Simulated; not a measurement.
# O8Li2Fe2P2, a composed functional: a self-consistent calculation at fixed positions

Program: an electronic-structure code (development build), plane waves with its own PAW datasets. The cell matches entry 7222395 of the Crystallography Open Database, at 1.005 times its volume per atom.

## Input

Lengths are in Å, energies in eV and positions fractional. Keys for the starting density, mixing and convergence are left out.

```yaml
crystal:
  lattice:
    - [2.766039, 4.135036, 0.0]
    - [2.766039, -4.135036, 0.0]
    - [0.0, 0.0, -6.168423]
  atoms:
    - { symbol: O, position: [0.695, 0.761, 0.75] }
    - { symbol: O, position: [0.305, 0.239, 0.25] }
    - { symbol: O, position: [0.761, 0.695, 0.25] }
    - { symbol: O, position: [0.239, 0.305, 0.75] }
    - { symbol: Li, position: [0.676, 0.324, 0.75] }
    - { symbol: Li, position: [0.324, 0.676, 0.25] }
    - { symbol: Fe, position: [0.0, 0.0, 0.0] }
    - { symbol: Fe, position: [0.0, 0.0, 0.5] }
    - { symbol: P, position: [0.3504, 0.6496, 0.75] }
    - { symbol: P, position: [0.6496, 0.3504, 0.25] }
    - { symbol: O, position: [0.247, 0.753, 0.957] }
    - { symbol: O, position: [0.753, 0.247, 0.457] }
    - { symbol: O, position: [0.753, 0.247, 0.043] }
    - { symbol: O, position: [0.247, 0.753, 0.543] }
kpoints:
  mp_grid: { grid: [4, 4, 3], shift: [0.0, 0.0, 0.5] }
magnetization:
  spin_polarized: false
scf:
  occupations: { method: fermi_dirac, width: 0.0131 }
  lower_state_search: "off"
hamiltonian:
  pseudopotentials: { kind: paw }
  xc: { exchange: { pbe: 0.88, rpbe: 0.12 }, correlation: pbe }
basis:
  ecutwfc: 420
```

## Result

- Free energy: -15429.0333 eV per cell, -1102.0738 eV per atom (its zero depends on the PAW datasets)
- Energy extrapolated to zero smearing: -15429.0333 eV per cell
- Valence electrons: 96
- k-points at the start of the run: 14
- Spin: not polarised

Electrons near each atom are the smooth valence density's integral over a sphere (radii in Å: O 0.95, Li 1.40, Fe 1.40, P 1.39). The spheres may overlap, only waves up to 11 Å⁻¹ are summed, and the values aren't ionic charges.

| Atom | Electrons |
|---|---|
| O 1 | 5.84 |
| O 2 | 5.84 |
| O 3 | 5.84 |
| O 4 | 5.84 |
| Li 5 | 3.41 |
| Li 6 | 3.41 |
| Fe 7 | 15.52 |
| Fe 8 | 15.52 |
| P 9 | 9.33 |
| P 10 | 9.33 |
| O 11 | 5.91 |
| O 12 | 5.91 |
| O 13 | 5.91 |
| O 14 | 5.91 |

Long-wave Fourier components of the smooth valence density, as its integral over the cell times exp(-iG·r), in electrons:

| h k l | d, Å | Re | Im |
|---|---|---|---|
| 0 1 0 | 4.598 | 19.1 | 0.00 |
| 1 0 0 | 4.598 | 19.1 | 0.00 |
| 1 -1 0 | 4.135 | 20.0 | 0.00 |
| 0 1 1 | 3.687 | -5.81 | 0.00 |
| 0 1 -1 | 3.687 | 5.81 | 0.00 |
| 1 0 1 | 3.687 | 5.81 | 0.00 |
| 1 0 -1 | 3.687 | -5.81 | 0.00 |
| 1 -1 1 | 3.435 | -8.06 | 0.00 |
| 1 -1 -1 | 3.435 | 8.06 | 0.00 |
| 0 0 2 | 3.084 | 13.8 | 0.00 |
| 1 1 0 | 2.766 | 28.4 | 0.00 |
| 0 1 2 | 2.561 | 25.9 | 0.00 |
| 0 1 -2 | 2.561 | 25.9 | 0.00 |
| 1 0 2 | 2.561 | 25.9 | 0.00 |

This state isn't known to be the ground state.
